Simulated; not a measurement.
# Na4Cd2As4, r2SCAN: a self-consistent calculation at fixed positions

Program: an electronic-structure code (development build), plane waves with its own PAW datasets. The cell is a known structure type with other elements put in, at an estimated volume. It was generated, and needn't be a real material.

## Input

Lengths are in Å, energies in eV and positions fractional. Keys for the starting density, mixing and convergence are left out.

```yaml
crystal:
  lattice:
    - [4.254331, 0.0, 0.0]
    - [2.127166, -8.087813, 0.0]
    - [0.0, 0.0, -7.26152]
  atoms:
    - { symbol: Na, position: [0.29708, 0.40584, 0.39476] }
    - { symbol: Na, position: [0.70292, 0.59416, 0.89476] }
    - { symbol: Na, position: [0.46603, 0.06794, 0.73448] }
    - { symbol: Na, position: [0.53397, 0.93206, 0.23448] }
    - { symbol: Cd, position: [0.09575, 0.8085, 0.57788] }
    - { symbol: Cd, position: [0.90425, 0.1915, 0.07788] }
    - { symbol: As, position: [0.06294, 0.87412, 0.94128] }
    - { symbol: As, position: [0.93706, 0.12588, 0.44128] }
    - { symbol: As, position: [0.32509, 0.34982, 0.98596] }
    - { symbol: As, position: [0.67491, 0.65018, 0.48596] }
kpoints:
  mp_grid: { grid: [5, 3, 3], shift: [0.0, 0.5, 0.0] }
magnetization:
  spin_polarized: false
scf:
  occupations: { method: fermi_dirac, width: 0.0114 }
  lower_state_search: "off"
hamiltonian:
  pseudopotentials: { kind: paw }
  xc: r2scan
basis:
  ecutwfc: 500
```

## Result

- Free energy: -41951.0228 eV per cell, -4195.1023 eV per atom (its zero depends on the PAW datasets)
- Energy extrapolated to zero smearing: -41951.0201 eV per cell
- Valence electrons: 136
- k-points at the start of the run: 16
- Spin: not polarised

Electrons near each atom are the smooth valence density's integral over a sphere (radii in Å: Na 1.40, Cd 1.40, As 1.40). The spheres may overlap, only waves up to 11 Å⁻¹ are summed, and the values aren't ionic charges.

| Atom | Electrons |
|---|---|
| Na 1 | 8.24 |
| Na 2 | 8.24 |
| Na 3 | 8.31 |
| Na 4 | 8.31 |
| Cd 5 | 18.87 |
| Cd 6 | 18.87 |
| As 7 | 13.92 |
| As 8 | 13.92 |
| As 9 | 14.03 |
| As 10 | 14.03 |

Long-wave Fourier components of the smooth valence density, as its integral over the cell times exp(-iG·r), in electrons:

| h k l | d, Å | Re | Im |
|---|---|---|---|
| 0 1 0 | 8.088 | 18.1 | 0.00 |
| 0 1 1 | 5.403 | -19.0 | -24.8 |
| 0 1 -1 | 5.403 | 19.0 | -24.8 |
| 1 0 0 | 4.114 | 18.5 | 0.00 |
| 1 1 0 | 4.114 | 18.5 | 0.00 |
| 0 2 0 | 4.044 | -15.8 | 0.00 |
| 0 0 2 | 3.631 | 45.1 | 5.26 |
| 1 1 1 | 3.580 | -7.41 | 2.05 |
| 1 1 -1 | 3.580 | 7.41 | 2.05 |
| 1 0 1 | 3.580 | 7.41 | -2.06 |
| 1 0 -1 | 3.580 | -7.41 | -2.06 |
| 0 2 1 | 3.533 | -0.64 | 15.0 |
| 0 2 -1 | 3.533 | 0.64 | 15.0 |
| 1 2 0 | 3.340 | 22.3 | 0.00 |

This state isn't known to be the ground state.
